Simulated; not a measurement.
# SnCs2I6, PBE: a self-consistent calculation at fixed positions

Program: an electronic-structure code (development build), plane waves with its own PAW datasets. The cell is a known structure type with other elements put in, at an estimated volume. It was generated, and needn't be a real material.

## Input

Lengths are in Å, energies in eV and positions fractional. Keys for the starting density, mixing and convergence are left out.

```yaml
crystal:
  lattice:
    - [0.0, 5.760104, 5.760104]
    - [5.760104, 0.0, 5.760104]
    - [5.760104, 5.760104, 0.0]
  atoms:
    - { symbol: Sn, position: [0.0, 0.0, 0.0] }
    - { symbol: Cs, position: [0.25, 0.25, 0.25] }
    - { symbol: Cs, position: [0.75, 0.75, 0.75] }
    - { symbol: I, position: [0.765, 0.235, 0.235] }
    - { symbol: I, position: [0.235, 0.765, 0.235] }
    - { symbol: I, position: [0.235, 0.765, 0.765] }
    - { symbol: I, position: [0.765, 0.235, 0.765] }
    - { symbol: I, position: [0.235, 0.235, 0.765] }
    - { symbol: I, position: [0.765, 0.765, 0.235] }
kpoints:
  mp_grid: { grid: [3, 3, 3], shift: [0.0, 0.0, 0.0] }
magnetization:
  spin_polarized: false
scf:
  occupations: { method: fermi_dirac }
  lower_state_search: "off"
hamiltonian:
  pseudopotentials: { kind: paw }
  xc: pbe
basis:
  ecutwfc: 420
```

## Result

- Free energy: -62450.4720 eV per cell, -6938.9413 eV per atom (its zero depends on the PAW datasets)
- Energy extrapolated to zero smearing: -62450.4698 eV per cell
- Valence electrons: 134
- k-points at the start of the run: 4
- Spin: not polarised

Electrons near each atom are the smooth valence density's integral over a sphere (radii in Å: Sn 1.40, Cs 1.40, I 1.40). The spheres may overlap, only waves up to 11 Å⁻¹ are summed, and the values aren't ionic charges.

| Atom | Electrons |
|---|---|
| Sn 1 | 12.39 |
| Cs 2 | 6.68 |
| Cs 3 | 6.68 |
| I 4 | 15.16 |
| I 5 | 15.16 |
| I 6 | 15.16 |
| I 7 | 15.16 |
| I 8 | 15.16 |
| I 9 | 15.16 |

Long-wave Fourier components of the smooth valence density, as its integral over the cell times exp(-iG·r), in electrons:

| h k l | d, Å | Re | Im |
|---|---|---|---|
| 0 0 1 | 6.651 | 20.7 | 0.00 |
| 0 1 0 | 6.651 | 20.7 | 0.00 |
| 1 0 0 | 6.651 | 20.7 | 0.00 |
| 1 1 1 | 6.651 | 20.7 | 0.00 |
| 0 1 1 | 5.760 | 28.4 | 0.00 |
| 1 0 1 | 5.760 | 28.4 | 0.00 |
| 1 1 0 | 5.760 | 28.4 | 0.00 |
| 0 1 -1 | 4.073 | -4.92 | 0.00 |
| 1 0 -1 | 4.073 | -4.92 | 0.00 |
| 1 1 2 | 4.073 | -4.92 | 0.00 |
| 1 -1 0 | 4.073 | -4.92 | 0.00 |
| 1 2 1 | 4.073 | -4.92 | 0.00 |
| 2 1 1 | 4.073 | -4.92 | 0.00 |
| 0 1 2 | 3.474 | 6.97 | 0.00 |

This state isn't known to be the ground state.
